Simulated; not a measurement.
# Ir4P2, PBEsol with spin-orbit coupling: a self-consistent calculation at fixed positions

Program: an electronic-structure code (development build), plane waves with its own PAW datasets. The cell is strained, with displaced atoms. It was generated, and needn't be a real material.

## Input

Lengths are in Å, energies in eV and positions fractional. Keys for the starting density, mixing and convergence are left out.

```yaml
crystal:
  lattice:
    - [-2.707816, 0.043194, 2.704316]
    - [2.658735, 0.008863, 2.655235]
    - [-0.034331, 5.432765, 0.052057]
  atoms:
    - { symbol: Ir, position: [0.954043, 0.470784, 0.21557] }
    - { symbol: Ir, position: [0.470522, 0.027649, 0.719149] }
    - { symbol: Ir, position: [0.964833, 0.493147, 0.753056] }
    - { symbol: Ir, position: [0.529312, 0.9551, 0.221495] }
    - { symbol: P, position: [0.948088, 0.915787, 0.0081] }
    - { symbol: P, position: [0.509188, 0.476463, 0.484562] }
kpoints:
  mp_grid: { grid: [5, 5, 4], shift: [0.0, 0.0, 0.5] }
magnetization:
  noncollinear: true
  spin_orbit: true
scf:
  occupations: { method: fermi_dirac, width: 0.0726 }
hamiltonian:
  pseudopotentials: { kind: paw_fr }
  xc: pbesol
basis:
  ecutwfc: 420
```

## Result

- Free energy: -48799.1686 eV per cell, -8133.1948 eV per atom (its zero depends on the PAW datasets)
- Energy extrapolated to zero smearing: -48799.1497 eV per cell
- Valence electrons: 78
- k-points at the start of the run: 50
- Spin: spinor wavefunctions, with every site's spin moment under 0.01 μB

Electrons near each atom are the smooth valence density's integral over a sphere (radii in Å: Ir 1.40, P 1.39). The spheres may overlap, only waves up to 11 Å⁻¹ are summed, and the values aren't ionic charges.

| Atom | Electrons |
|---|---|
| Ir 1 | 17.02 |
| Ir 2 | 16.61 |
| Ir 3 | 16.72 |
| Ir 4 | 16.98 |
| P 5 | 7.52 |
| P 6 | 6.37 |

Long-wave Fourier components of the smooth valence density, as its integral over the cell times exp(-iG·r), in electrons:

| h k l | d, Å | Re | Im |
|---|---|---|---|
| 0 0 1 | 5.432 | 3.16 | -0.21 |
| 1 0 0 | 3.826 | -0.49 | 7.17 |
| 0 1 0 | 3.757 | -0.76 | -0.46 |
| 1 0 1 | 3.162 | 10.8 | 2.47 |
| 0 1 1 | 3.097 | 4.08 | 1.61 |
| 1 0 -1 | 3.095 | 1.68 | 1.38 |
| 0 1 -1 | 3.083 | -2.41 | 1.77 |
| 0 0 2 | 2.716 | -31.0 | -9.93 |
| 1 -1 0 | 2.683 | -30.9 | -2.27 |
| 1 1 0 | 2.679 | -31.7 | -5.99 |
| 1 1 1 | 2.421 | -3.92 | -1.08 |
| 1 -1 1 | 2.417 | 5.06 | 0.45 |
| 1 -1 -1 | 2.394 | -8.20 | 1.49 |
| 1 1 -1 | 2.385 | 0.16 | 0.58 |

This state isn't known to be the ground state.
